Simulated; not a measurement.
# Pb2Cs2Br5, r2SCAN: a self-consistent calculation at fixed positions

Program: an electronic-structure code (development build), plane waves with its own PAW datasets. The cell is a crystal's, with a point defect. It was generated, and needn't be a real material.

## Input

Lengths are in Å, energies in eV and positions fractional. Keys for the starting density, mixing and convergence are left out.

```yaml
crystal:
  lattice:
    - [5.396958, -0.130151, -5.64992]
    - [-0.114853, 5.583287, 0.015298]
    - [5.121923, -0.099556, 5.374885]
  atoms:
    - { symbol: Pb, position: [0.986945, 0.50829, 0.491675] }
    - { symbol: Pb, position: [0.521345, 0.51507, 0.973428] }
    - { symbol: Cs, position: [0.007698, 0.008284, 0.006532] }
    - { symbol: Cs, position: [0.490968, 0.968501, 0.492528] }
    - { symbol: Br, position: [0.262549, 0.522163, 0.73565] }
    - { symbol: Br, position: [0.994648, 0.003557, 0.509921] }
    - { symbol: Br, position: [0.48302, 0.99148, 0.009756] }
    - { symbol: Br, position: [0.253555, 0.515447, 0.26097] }
    - { symbol: Br, position: [0.745625, 0.528757, 0.773027] }
kpoints:
  mp_grid: { grid: [3, 3, 3], shift: [0.5, 0.5, 0.5] }
magnetization:
  spin_polarized: true
scf:
  occupations: { method: fermi_dirac }
hamiltonian:
  pseudopotentials: { kind: paw }
  xc: r2scan
total_charge: 1
basis:
  ecutwfc: 500
```

## Result

- Free energy: -49193.8888 eV per cell, -5465.9876 eV per atom (its zero depends on the PAW datasets)
- Energy extrapolated to zero smearing: -49193.8882 eV per cell
- Valence electrons: 80
- k-points at the start of the run: 14
- Spin: collinear, with every site's spin moment under 0.01 μB

Electrons near each atom are the smooth valence density's integral over a sphere (radii in Å: Pb 1.40, Cs 1.40, Br 1.40). The spheres may overlap, only waves up to 11 Å⁻¹ are summed, and the values aren't ionic charges.

| Atom | Electrons |
|---|---|
| Pb 1 | 11.91 |
| Pb 2 | 12.12 |
| Cs 3 | 6.66 |
| Cs 4 | 6.66 |
| Br 5 | 6.17 |
| Br 6 | 6.15 |
| Br 7 | 6.16 |
| Br 8 | 6.13 |
| Br 9 | 6.30 |

Long-wave Fourier components of the smooth valence density, as its integral over the cell times exp(-iG·r), in electrons:

| h k l | d, Å | Re | Im |
|---|---|---|---|
| 1 0 0 | 7.801 | -0.74 | -4.89 |
| 0 0 1 | 7.414 | -0.21 | 6.75 |
| 0 1 0 | 5.579 | -15.1 | 4.98 |
| 1 0 -1 | 5.507 | -14.7 | 3.60 |
| 1 0 1 | 5.251 | -25.9 | -0.65 |
| 1 -1 0 | 4.613 | 0.49 | 4.07 |
| 0 1 -1 | 4.518 | 1.42 | 5.64 |
| 1 1 0 | 4.467 | 0.85 | -0.37 |
| 0 1 1 | 4.401 | -0.82 | -6.51 |
| 1 -1 -1 | 3.927 | 15.0 | -4.97 |
| 1 1 -1 | 3.912 | 14.0 | -5.32 |
| 1 -1 1 | 3.907 | 23.2 | 2.02 |
| 2 0 0 | 3.901 | 22.8 | 0.94 |
| 1 1 1 | 3.746 | 22.1 | -0.74 |

This state isn't known to be the ground state.
